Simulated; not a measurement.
# K2ScF6Na, a composed functional: a self-consistent calculation at fixed positions

Program: an electronic-structure code (development build), plane waves with its own PAW datasets. The cell is a known structure type with other elements put in, at an estimated volume, with no exact symmetry. It was generated, and needn't be a real material.

## Input

Lengths are in Å, energies in eV and positions fractional. Keys for the starting density, mixing and convergence are left out.

```yaml
crystal:
  lattice:
    - [-0.00074342, 4.22783235, 4.23207892]
    - [4.22250099, -0.00288612, 4.23422161]
    - [4.22030655, 4.22778159, -0.00069167]
  atoms:
    - { symbol: K, position: [0.255341, 0.251994, 0.259028] }
    - { symbol: K, position: [0.761656, 0.74034, 0.761589] }
    - { symbol: Sc, position: [0.997496, 0.006676, 0.996247] }
    - { symbol: F, position: [0.749214, 0.232202, 0.236687] }
    - { symbol: F, position: [0.225544, 0.766342, 0.252331] }
    - { symbol: F, position: [0.234398, 0.777847, 0.761298] }
    - { symbol: F, position: [0.775955, 0.236898, 0.754975] }
    - { symbol: F, position: [0.246017, 0.235886, 0.755952] }
    - { symbol: F, position: [0.756466, 0.759547, 0.234862] }
    - { symbol: Na, position: [0.505961, 0.483492, 0.50833] }
kpoints:
  mp_grid: { grid: [4, 4, 4], shift: [0.5, 0.0, 0.5] }
magnetization:
  spin_polarized: false
scf:
  occupations: { method: fermi_dirac }
  lower_state_search: "off"
hamiltonian:
  pseudopotentials: { kind: paw }
  xc: { exchange: { b88: 0.43, rpw86: 0.57 }, correlation: pbe }
basis:
  ecutwfc: 420
```

## Result

- Free energy: -11635.4751 eV per cell, -1163.5475 eV per atom (its zero depends on the PAW datasets)
- Energy extrapolated to zero smearing: -11635.4751 eV per cell
- Valence electrons: 80
- k-points at the start of the run: 32
- Spin: not polarised

Electrons near each atom are the smooth valence density's integral over a sphere (radii in Å: K 1.40, Sc 1.40, F 0.96, Na 1.40). The spheres may overlap, only waves up to 11 Å⁻¹ are summed, and the values aren't ionic charges.

| Atom | Electrons |
|---|---|
| K 1 | 7.80 |
| K 2 | 7.80 |
| Sc 3 | 10.35 |
| F 4 | 6.74 |
| F 5 | 6.72 |
| F 6 | 6.73 |
| F 7 | 6.74 |
| F 8 | 6.73 |
| F 9 | 6.72 |
| Na 10 | 8.57 |

Long-wave Fourier components of the smooth valence density, as its integral over the cell times exp(-iG·r), in electrons:

| h k l | d, Å | Re | Im |
|---|---|---|---|
| 0 1 0 | 4.885 | 4.18 | -1.18 |
| 1 0 0 | 4.882 | 3.97 | 0.41 |
| 0 0 1 | 4.882 | 2.69 | 0.59 |
| 1 1 1 | 4.881 | 4.49 | -0.10 |
| 1 1 0 | 4.234 | 15.1 | 0.65 |
| 1 0 1 | 4.229 | 15.3 | 2.51 |
| 0 1 1 | 4.222 | 15.4 | 1.21 |
| 0 1 -1 | 2.993 | 11.9 | 1.12 |
| 2 1 1 | 2.991 | 12.0 | -0.55 |
| 1 2 1 | 2.990 | 12.5 | -1.23 |
| 1 -1 0 | 2.989 | 12.4 | -2.57 |
| 1 0 -1 | 2.989 | 12.0 | 0.27 |
| 1 1 2 | 2.987 | 12.2 | -0.68 |
| 1 2 0 | 2.553 | 0.62 | -1.51 |

This state isn't known to be the ground state.
